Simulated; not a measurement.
# Mo8P5, PBE: a self-consistent calculation at fixed positions

Program: an electronic-structure code (development build), plane waves with its own PAW datasets. The cell is strained, with displaced atoms. It was generated, and needn't be a real material.

## Input

Lengths are in Å, energies in eV and positions fractional. Keys for the starting density, mixing and convergence are left out.

```yaml
crystal:
  lattice:
    - [9.447538, -0.001715, 0.115733]
    - [-0.000585, 3.319495, -0.025019]
    - [-2.127393, -0.047617, 6.025142]
  atoms:
    - { symbol: Mo, position: [0.489986, 0.464685, 0.133017] }
    - { symbol: P, position: [0.373119, 0.515829, 0.660711] }
    - { symbol: Mo, position: [0.771263, 0.46662, 0.60783] }
    - { symbol: Mo, position: [0.576323, 0.983783, 0.79467] }
    - { symbol: P, position: [0.782597, 0.50392, 0.998953] }
    - { symbol: Mo, position: [0.054638, 0.543391, 0.372387] }
    - { symbol: P, position: [0.990535, 0.992682, 0.616024] }
    - { symbol: Mo, position: [0.305645, 0.989951, 0.332455] }
    - { symbol: Mo, position: [0.790537, 0.970925, 0.23148] }
    - { symbol: Mo, position: [0.239476, 0.035906, 0.782205] }
    - { symbol: P, position: [0.580937, 0.016921, 0.421375] }
    - { symbol: P, position: [0.201183, 0.477195, 0.03898] }
    - { symbol: Mo, position: [0.019757, 0.998271, 0.024882] }
kpoints:
  mp_grid: { grid: [2, 5, 3], shift: [0.5, 0.0, 0.0] }
magnetization:
  spin_polarized: false
scf:
  occupations: { method: fermi_dirac }
  lower_state_search: "off"
hamiltonian:
  pseudopotentials: { kind: paw }
  xc: pbe
basis:
  ecutwfc: 420
```

## Result

- Free energy: -43431.0836 eV per cell, -3340.8526 eV per atom (its zero depends on the PAW datasets)
- Energy extrapolated to zero smearing: -43430.9376 eV per cell
- Valence electrons: 137
- k-points at the start of the run: 15
- Spin: not polarised

Electrons near each atom are the smooth valence density's integral over a sphere (radii in Å: Mo 1.40, P 1.39). The spheres may overlap, only waves up to 11 Å⁻¹ are summed, and the values aren't ionic charges.

| Atom | Electrons |
|---|---|
| Mo 1 | 12.70 |
| P 2 | 5.24 |
| Mo 3 | 12.80 |
| Mo 4 | 12.88 |
| P 5 | 5.56 |
| Mo 6 | 12.80 |
| P 7 | 5.26 |
| Mo 8 | 12.89 |
| Mo 9 | 13.20 |
| Mo 10 | 13.21 |
| P 11 | 5.40 |
| P 12 | 5.52 |
| Mo 13 | 13.02 |

Long-wave Fourier components of the smooth valence density, as its integral over the cell times exp(-iG·r), in electrons:

| h k l | d, Å | Re | Im |
|---|---|---|---|
| 1 0 0 | 8.947 | 1.74 | -1.15 |
| 0 0 1 | 6.050 | 2.66 | -7.76 |
| 1 0 -1 | 5.983 | -1.45 | 4.81 |
| 2 0 0 | 4.473 | -3.71 | -3.07 |
| 1 0 1 | 4.399 | -2.98 | -8.64 |
| 2 0 -1 | 4.322 | 2.51 | 3.24 |
| 0 1 0 | 3.319 | 15.3 | -0.40 |
| 1 0 -2 | 3.194 | -2.30 | -0.23 |
| 2 0 1 | 3.146 | 19.5 | -10.1 |
| 1 -1 0 | 3.117 | 1.72 | -10.5 |
| 1 1 0 | 3.107 | -0.17 | -4.26 |
| 3 0 -1 | 3.099 | 9.69 | 6.41 |
| 0 0 2 | 3.025 | -13.6 | -0.76 |
| 2 0 -2 | 2.991 | 5.12 | -1.99 |

This state isn't known to be the ground state.
